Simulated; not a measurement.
# Se2K3CdO8, r2SCAN: a self-consistent calculation at fixed positions

Program: an electronic-structure code (development build), plane waves with its own PAW datasets. The cell is a known structure type with other elements put in, then strained and with its atoms displaced. It was generated, and needn't be a real material.

## Input

Lengths are in Å, energies in eV and positions fractional. Keys for the starting density, mixing and convergence are left out.

```yaml
crystal:
  lattice:
    - [5.94138, 0.052346, -0.061976]
    - [-2.925357, 5.109631, -0.003673]
    - [-0.079249, -0.051177, 7.763188]
  atoms:
    - { symbol: Se, position: [0.349213, 0.682459, 0.278094] }
    - { symbol: Se, position: [0.668146, 0.327689, 0.718594] }
    - { symbol: K, position: [0.353008, 0.670474, 0.827831] }
    - { symbol: K, position: [0.663954, 0.335077, 0.18754] }
    - { symbol: K, position: [0.01169, 0.996357, 0.503487] }
    - { symbol: Cd, position: [0.992162, 0.991545, 0.991992] }
    - { symbol: O, position: [0.322457, 0.6509, 0.490098] }
    - { symbol: O, position: [0.66719, 0.317664, 0.515611] }
    - { symbol: O, position: [0.194231, 0.363139, 0.190301] }
    - { symbol: O, position: [0.619648, 0.816457, 0.198104] }
    - { symbol: O, position: [0.181344, 0.817661, 0.188471] }
    - { symbol: O, position: [0.363245, 0.173318, 0.797523] }
    - { symbol: O, position: [0.802863, 0.642673, 0.806296] }
    - { symbol: O, position: [0.813982, 0.18363, 0.794153] }
kpoints:
  mp_grid: { grid: [4, 4, 3], shift: [0.5, 0.0, 0.0] }
magnetization:
  spin_polarized: false
scf:
  occupations: { method: fermi_dirac }
  lower_state_search: "off"
hamiltonian:
  pseudopotentials: { kind: paw }
  xc: r2scan
basis:
  ecutwfc: 500
```

## Result

- Free energy: -28396.8895 eV per cell, -2028.3492 eV per atom (its zero depends on the PAW datasets)
- Energy extrapolated to zero smearing: -28396.8651 eV per cell
- Valence electrons: 127
- k-points at the start of the run: 24
- Spin: not polarised

Electrons near each atom are the smooth valence density's integral over a sphere (radii in Å: Se 1.40, K 1.40, Cd 1.40, O 0.95). The spheres may overlap, only waves up to 11 Å⁻¹ are summed, and the values aren't ionic charges.

| Atom | Electrons |
|---|---|
| Se 1 | 18.16 |
| Se 2 | 18.31 |
| K 3 | 7.83 |
| K 4 | 7.83 |
| K 5 | 7.80 |
| Cd 6 | 18.54 |
| O 7 | 5.75 |
| O 8 | 5.88 |
| O 9 | 5.69 |
| O 10 | 5.95 |
| O 11 | 5.76 |
| O 12 | 5.74 |
| O 13 | 5.71 |
| O 14 | 5.90 |

Long-wave Fourier components of the smooth valence density, as its integral over the cell times exp(-iG·r), in electrons:

| h k l | d, Å | Re | Im |
|---|---|---|---|
| 0 0 1 | 7.761 | 11.8 | 1.23 |
| 1 0 0 | 5.181 | -2.82 | 0.93 |
| 0 1 0 | 5.135 | 2.04 | 1.24 |
| 1 -1 0 | 5.103 | 0.24 | 0.26 |
| 1 0 -1 | 4.359 | 37.6 | -1.62 |
| 0 1 -1 | 4.309 | -8.61 | 1.49 |
| 1 -1 -1 | 4.286 | -5.89 | -0.31 |
| 1 0 1 | 4.261 | -8.73 | 1.96 |
| 0 1 1 | 4.257 | 37.6 | 3.58 |
| 1 -1 1 | 4.243 | 37.7 | 1.83 |
| 0 0 2 | 3.881 | -22.5 | -0.08 |
| 1 0 -2 | 3.143 | 21.7 | -1.90 |
| 0 1 -2 | 3.116 | 34.6 | -0.22 |
| 1 -1 -2 | 3.106 | 35.0 | -2.54 |

This state isn't known to be the ground state.
